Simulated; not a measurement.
# Se21K3P6Ge3, r2SCAN: a self-consistent calculation at fixed positions

Program: an electronic-structure code (development build), plane waves with its own PAW datasets. The cell is a slab in vacuum. It was generated, and needn't be a real material.

## Input

Lengths are in Å, energies in eV and positions fractional. Keys for the starting density, mixing and convergence are left out.

```yaml
crystal:
  lattice:
    - [6.765507, 0.0, 0.0]
    - [0.687708, 6.496359, 0.0]
    - [0.0, 0.0, 35.84488109]
  atoms:
    - { symbol: Se, position: [0.501133, 0.436011, 0.3838201] }
    - { symbol: Se, position: [0.385764, 0.530698, 0.56880309] }
    - { symbol: Se, position: [0.263916, 0.724795, 0.76286712] }
    - { symbol: Se, position: [0.215227, 0.797001, 0.33251338] }
    - { symbol: Se, position: [0.10677, 0.900089, 0.51673343] }
    - { symbol: Se, position: [0.969996, 0.03998, 0.69348347] }
    - { symbol: Se, position: [0.506027, 0.836772, 0.23713288] }
    - { symbol: Se, position: [0.34891, 0.967531, 0.42293475] }
    - { symbol: Se, position: [0.247448, 0.121855, 0.60440352] }
    - { symbol: Se, position: [0.029806, 0.262315, 0.34863871] }
    - { symbol: Se, position: [0.917319, 0.385766, 0.53293555] }
    - { symbol: Se, position: [0.795913, 0.502431, 0.7240463] }
    - { symbol: K, position: [0.062424, 0.524456, 0.23930068] }
    - { symbol: K, position: [0.954817, 0.664581, 0.42397315] }
    - { symbol: K, position: [0.781262, 0.782094, 0.61055882] }
    - { symbol: P, position: [0.589762, 0.095715, 0.24884332] }
    - { symbol: P, position: [0.519866, 0.228764, 0.4405701] }
    - { symbol: P, position: [0.322304, 0.381386, 0.62278429] }
    - { symbol: P, position: [0.966605, 0.04047, 0.3160742] }
    - { symbol: P, position: [0.798985, 0.145802, 0.51652057] }
    - { symbol: P, position: [0.721876, 0.252474, 0.69550018] }
    - { symbol: Ge, position: [0.39974, 0.052967, 0.35080317] }
    - { symbol: Ge, position: [0.265276, 0.20258, 0.53481787] }
    - { symbol: Ge, position: [0.161028, 0.341003, 0.7259787] }
    - { symbol: Se, position: [0.942528, 0.012898, 0.26457465] }
    - { symbol: Se, position: [0.834335, 0.159181, 0.45127802] }
    - { symbol: Se, position: [0.658525, 0.331261, 0.63471843] }
    - { symbol: Se, position: [0.517508, 0.313949, 0.29452396] }
    - { symbol: Se, position: [0.37336, 0.453994, 0.47321141] }
    - { symbol: Se, position: [0.233566, 0.558924, 0.66909515] }
    - { symbol: Se, position: [0.76003, 0.834011, 0.35139249] }
    - { symbol: Se, position: [0.564152, 0.968633, 0.52898811] }
    - { symbol: Se, position: [0.455267, 0.071726, 0.72166815] }
kpoints:
  mp_grid: { grid: [3, 3, 1], shift: [0.0, 0.0, 0.0] }
magnetization:
  spin_polarized: false
scf:
  occupations: { method: fermi_dirac }
  lower_state_search: "off"
hamiltonian:
  pseudopotentials: { kind: paw }
  xc: r2scan
efield:
  axis: 3
  dipole_correction: true
basis:
  ecutwfc: 500
```

## Result

- Free energy: -137130.9537 eV per cell, -4155.4834 eV per atom (its zero depends on the PAW datasets)
- Energy extrapolated to zero smearing: -137130.7446 eV per cell
- Valence electrons: 435
- k-points at the start of the run: 5
- Spin: not polarised

Electrons near each atom are the smooth valence density's integral over a sphere (radii in Å: Se 1.40, K 1.40, P 1.39, Ge 1.40). The spheres may overlap, only waves up to 11 Å⁻¹ are summed, and the values aren't ionic charges.

| Atom | Electrons |
|---|---|
| Se 1 | 14.88 |
| Se 2 | 15.09 |
| Se 3 | 14.64 |
| Se 4 | 15.20 |
| Se 5 | 15.02 |
| Se 6 | 15.21 |
| Se 7 | 15.43 |
| Se 8 | 15.06 |
| Se 9 | 15.47 |
| Se 10 | 15.39 |
| Se 11 | 15.47 |
| Se 12 | 15.24 |
| K 13 | 7.78 |
| K 14 | 7.81 |
| K 15 | 7.79 |
| P 16 | 5.30 |
| P 17 | 5.16 |
| P 18 | 5.65 |
| P 19 | 6.07 |
| P 20 | 5.42 |
| P 21 | 5.35 |
| Ge 22 | 12.81 |
| Ge 23 | 13.01 |
| Ge 24 | 12.67 |
| Se 25 | 15.59 |
| Se 26 | 15.20 |
| Se 27 | 15.18 |
| Se 28 | 15.03 |
| Se 29 | 15.21 |
| Se 30 | 15.24 |
| Se 31 | 14.96 |
| Se 32 | 15.24 |
| Se 33 | 14.89 |

Long-wave Fourier components of the smooth valence density, as its integral over the cell times exp(-iG·r), in electrons:

| h k l | d, Å | Re | Im |
|---|---|---|---|
| 0 0 1 | 35.845 | -245 | -4.30 |
| 0 0 2 | 17.922 | -42.7 | 4.10 |
| 0 0 3 | 11.948 | 70.2 | -3.86 |
| 0 0 4 | 8.961 | 49.6 | -8.65 |
| 0 0 5 | 7.169 | -53.8 | 42.2 |
| 1 0 0 | 6.728 | -20.3 | -45.7 |
| 1 0 1 | 6.612 | 34.5 | 39.6 |
| 1 0 -1 | 6.612 | -5.69 | 14.3 |
| 0 1 0 | 6.496 | 28.6 | -45.8 |
| 0 1 1 | 6.392 | 2.37 | 0.99 |
| 0 1 -1 | 6.392 | -33.2 | 86.3 |
| 1 0 2 | 6.299 | -11.0 | -8.38 |
| 1 0 -2 | 6.299 | -3.73 | 3.09 |
| 0 1 2 | 6.107 | -20.5 | 6.48 |

This state isn't known to be the ground state.
